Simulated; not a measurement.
# Cd2W2O8, r2SCAN: a self-consistent calculation at fixed positions

Program: an electronic-structure code (development build), plane waves with its own PAW datasets. The cell is a known structure type with other elements put in, at an estimated volume. It was generated, and needn't be a real material.

## Input

Lengths are in Å, energies in eV and positions fractional. Keys for the starting density, mixing and convergence are left out.

```yaml
crystal:
  lattice:
    - [4.883818, 0.0, 0.0]
    - [0.0, 5.911969, 0.0]
    - [-0.083353, 0.0, 5.134979]
  atoms:
    - { symbol: Cd, position: [0.5, 0.675, 0.25] }
    - { symbol: Cd, position: [0.5, 0.325, 0.75] }
    - { symbol: W, position: [0.0, 0.1818, 0.25] }
    - { symbol: W, position: [0.0, 0.8182, 0.75] }
    - { symbol: O, position: [0.22, 0.106, 0.935] }
    - { symbol: O, position: [0.78, 0.106, 0.565] }
    - { symbol: O, position: [0.78, 0.894, 0.065] }
    - { symbol: O, position: [0.22, 0.894, 0.435] }
    - { symbol: O, position: [0.255, 0.377, 0.401] }
    - { symbol: O, position: [0.745, 0.377, 0.099] }
    - { symbol: O, position: [0.745, 0.623, 0.599] }
    - { symbol: O, position: [0.255, 0.623, 0.901] }
kpoints:
  mp_grid: { grid: [4, 3, 4], shift: [0.0, 0.5, 0.0] }
magnetization:
  spin_polarized: false
scf:
  occupations: { method: fermi_dirac, width: 0.0102 }
  lower_state_search: "off"
hamiltonian:
  pseudopotentials: { kind: paw }
  xc: r2scan
basis:
  ecutwfc: 500
```

## Result

- Free energy: -41882.0401 eV per cell, -3490.1700 eV per atom (its zero depends on the PAW datasets)
- Energy extrapolated to zero smearing: -41882.0401 eV per cell
- Valence electrons: 116
- k-points at the start of the run: 20
- Spin: not polarised

Electrons near each atom are the smooth valence density's integral over a sphere (radii in Å: Cd 1.40, W 1.40, O 0.95). The spheres may overlap, only waves up to 11 Å⁻¹ are summed, and the values aren't ionic charges.

| Atom | Electrons |
|---|---|
| Cd 1 | 18.93 |
| Cd 2 | 18.93 |
| W 3 | 12.87 |
| W 4 | 12.87 |
| O 5 | 5.73 |
| O 6 | 5.73 |
| O 7 | 5.73 |
| O 8 | 5.73 |
| O 9 | 5.75 |
| O 10 | 5.75 |
| O 11 | 5.75 |
| O 12 | 5.75 |

Long-wave Fourier components of the smooth valence density, as its integral over the cell times exp(-iG·r), in electrons:

| h k l | d, Å | Re | Im |
|---|---|---|---|
| 0 1 0 | 5.912 | -5.04 | 0.00 |
| 1 0 0 | 4.883 | -9.56 | 0.00 |
| 0 1 1 | 3.877 | 8.03 | 0.00 |
| 0 1 -1 | 3.877 | -8.03 | 0.00 |
| 1 1 0 | 3.765 | 24.4 | 0.00 |
| 1 -1 0 | 3.765 | 24.4 | 0.00 |
| 1 1 -1 | 3.054 | 36.4 | 0.00 |
| 1 -1 -1 | 3.054 | -36.4 | 0.00 |
| 1 1 1 | 3.018 | -35.7 | 0.00 |
| 1 -1 1 | 3.018 | 35.7 | 0.00 |
| 0 2 0 | 2.956 | -20.2 | 0.00 |
| 0 0 2 | 2.567 | -19.7 | 0.00 |
| 0 2 1 | 2.562 | -12.8 | 0.00 |
| 0 2 -1 | 2.562 | 12.8 | 0.00 |

This state isn't known to be the ground state.
